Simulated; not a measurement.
# PbO6MgSr2, a composed functional: a self-consistent calculation at fixed positions

Program: an electronic-structure code (development build), plane waves with its own PAW datasets. The cell is a known structure type with other elements put in, then strained and with its atoms displaced. It was generated, and needn't be a real material.

## Input

Lengths are in Å, energies in eV and positions fractional. Keys for the starting density, mixing and convergence are left out.

```yaml
crystal:
  lattice:
    - [-0.092884, 5.86177, 0.223778]
    - [6.032838, -0.092884, 0.093468]
    - [2.903509, 2.725306, -4.061234]
  atoms:
    - { symbol: Pb, position: [0.998737, 0.015878, 0.981542] }
    - { symbol: O, position: [0.258219, 0.231121, 0.984104] }
    - { symbol: O, position: [0.23406, 0.748997, 0.01088] }
    - { symbol: O, position: [0.748396, 0.718042, 0.009147] }
    - { symbol: O, position: [0.750369, 0.231716, 0.007595] }
    - { symbol: Mg, position: [0.507508, 0.528849, 0.98273] }
    - { symbol: O, position: [0.238945, 0.236121, 0.526644] }
    - { symbol: O, position: [0.771846, 0.768969, 0.460188] }
    - { symbol: Sr, position: [0.754949, 0.267704, 0.466333] }
    - { symbol: Sr, position: [0.251055, 0.79577, 0.459714] }
kpoints:
  mp_grid: { grid: [4, 4, 4], shift: [0.0, 0.0, 0.5] }
magnetization:
  spin_polarized: false
scf:
  occupations: { method: fermi_dirac }
  lower_state_search: "off"
hamiltonian:
  pseudopotentials: { kind: paw }
  xc: { exchange: { pbe: 0.13, rpbe: 0.87 }, correlation: lda }
basis:
  ecutwfc: 420
```

## Result

- Free energy: -24604.0839 eV per cell, -2460.4084 eV per atom (its zero depends on the PAW datasets)
- Energy extrapolated to zero smearing: -24603.9352 eV per cell
- Valence electrons: 80
- k-points at the start of the run: 32
- Spin: not polarised

Electrons near each atom are the smooth valence density's integral over a sphere (radii in Å: Pb 1.40, O 0.95, Mg 1.40, Sr 1.40). The spheres may overlap, only waves up to 11 Å⁻¹ are summed, and the values aren't ionic charges.

| Atom | Electrons |
|---|---|
| Pb 1 | 12.85 |
| O 2 | 5.68 |
| O 3 | 5.63 |
| O 4 | 5.66 |
| O 5 | 5.68 |
| Mg 6 | 9.37 |
| O 7 | 5.70 |
| O 8 | 5.66 |
| Sr 9 | 7.95 |
| Sr 10 | 7.96 |

Long-wave Fourier components of the smooth valence density, as its integral over the cell times exp(-iG·r), in electrons:

| h k l | d, Å | Re | Im |
|---|---|---|---|
| 1 0 0 | 4.984 | 3.72 | 0.48 |
| 0 1 0 | 4.980 | 4.77 | 0.20 |
| 0 1 1 | 4.826 | 3.45 | 0.86 |
| 1 0 1 | 4.639 | 3.58 | 0.68 |
| 1 -1 0 | 4.268 | 15.7 | -2.20 |
| 0 0 1 | 4.209 | 16.1 | -1.79 |
| 1 1 1 | 4.129 | 15.7 | -2.14 |
| 1 1 0 | 3.068 | 14.8 | -4.22 |
| 1 -1 -1 | 3.047 | 14.9 | -2.10 |
| 0 2 1 | 3.014 | 14.8 | -7.56 |
| 1 -1 1 | 2.949 | 13.3 | 5.97 |
| 2 0 1 | 2.923 | 14.0 | 2.41 |
| 1 1 2 | 2.841 | 13.8 | 1.09 |
| 1 0 -1 | 2.609 | -3.03 | 0.66 |

This state isn't known to be the ground state.
